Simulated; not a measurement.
# Li4Mn4O8, LDA: a self-consistent calculation at fixed positions

Program: an electronic-structure code (development build), plane waves with its own PAW datasets. The cell matches entry 1513963 of the Crystallography Open Database, at 1.050 times its volume per atom.

## Input

Lengths are in Å, energies in eV and positions fractional. Keys for the starting density, mixing and convergence are left out.

```yaml
crystal:
  lattice:
    - [-2.87119726, 2.87119726, 4.69623479]
    - [2.87119726, -2.87119726, 4.69623479]
    - [2.87119726, 2.87119726, -4.69623479]
  atoms:
    - { symbol: Li, position: [0.5, 0.5, 0.0] }
    - { symbol: Li, position: [0.5, 0.0, 0.0] }
    - { symbol: Li, position: [0.0, 0.5, 0.5] }
    - { symbol: Li, position: [0.5, 0.5, 0.5] }
    - { symbol: Mn, position: [0.0, 0.0, 0.0], spin: 0.2 }
    - { symbol: Mn, position: [0.0, 0.5, 0.0], spin: 0.2 }
    - { symbol: Mn, position: [0.5, 0.0, 0.5], spin: 0.2 }
    - { symbol: Mn, position: [0.0, 0.0, 0.5], spin: 0.2 }
    - { symbol: O, position: [0.769, 0.252, 0.517] }
    - { symbol: O, position: [0.252, 0.235, 0.483] }
    - { symbol: O, position: [0.235, 0.252, 0.983] }
    - { symbol: O, position: [0.252, 0.769, 0.017] }
    - { symbol: O, position: [0.231, 0.748, 0.483] }
    - { symbol: O, position: [0.748, 0.231, 0.983] }
    - { symbol: O, position: [0.765, 0.748, 0.017] }
    - { symbol: O, position: [0.748, 0.765, 0.517] }
kpoints:
  mp_grid: { grid: [4, 4, 5], shift: [0.0, 0.0, 0.5] }
magnetization:
  spin_polarized: true
scf:
  occupations: { method: fermi_dirac }
  lower_state_search: "off"
hamiltonian:
  pseudopotentials: { kind: paw }
  xc: lda
total_charge: 1
basis:
  ecutwfc: 420
```

## Result

- Free energy: -20630.5592 eV per cell, -1289.4100 eV per atom (its zero depends on the PAW datasets)
- Valence electrons: 119
- Spin: collinear
- Total spin moment of the cell: about 0.0 μB

Electrons near each atom are the smooth valence density's integral over a sphere (radii in Å: Li 1.40, Mn 1.40, O 0.95). The spheres may overlap, only waves up to 11 Å⁻¹ are summed, and the values aren't ionic charges. The spin moments are the program's own, from other spheres that don't overlap.

| Atom | Electrons | Spin moment, μB |
|---|---|---|
| Li 1 | 3.13 | 0.00 |
| Li 2 | 3.13 | 0.00 |
| Li 3 | 3.13 | 0.00 |
| Li 4 | 3.13 | 0.00 |
| Mn 5 | 14.84 | -2.94 |
| Mn 6 | 14.84 | 2.94 |
| Mn 7 | 14.84 | 2.94 |
| Mn 8 | 14.84 | -2.94 |
| O 9 | 5.60 | 0.03 |
| O 10 | 5.60 | -0.03 |
| O 11 | 5.60 | -0.03 |
| O 12 | 5.60 | 0.03 |
| O 13 | 5.60 | 0.03 |
| O 14 | 5.60 | 0.03 |
| O 15 | 5.60 | -0.03 |
| O 16 | 5.60 | -0.03 |

Long-wave Fourier components of the smooth valence density, as its integral over the cell times exp(-iG·r), in electrons:

| h k l | d, Å | Re | Im |
|---|---|---|---|
| 0 1 0 | 4.899 | 22.6 | 0.00 |
| 0 1 -1 | 4.899 | -22.6 | 0.00 |
| 1 0 0 | 4.899 | 22.6 | 0.00 |
| 1 0 -1 | 4.899 | 22.6 | 0.00 |
| 0 2 -1 | 3.072 | 0.09 | 0.00 |
| 1 1 0 | 3.072 | -0.07 | 0.00 |
| 1 1 -2 | 3.072 | 0.07 | 0.00 |
| 2 0 -1 | 3.072 | -0.09 | 0.00 |
| 1 -1 1 | 2.871 | -0.44 | 0.00 |
| 1 -1 -1 | 2.871 | 0.44 | 0.00 |
| 1 2 -2 | 2.749 | 18.2 | 0.00 |
| 1 2 -1 | 2.749 | 18.2 | 0.00 |
| 2 1 -2 | 2.749 | 18.2 | 0.00 |
| 2 1 -1 | 2.749 | -18.2 | 0.00 |

This state isn't known to be the ground state.
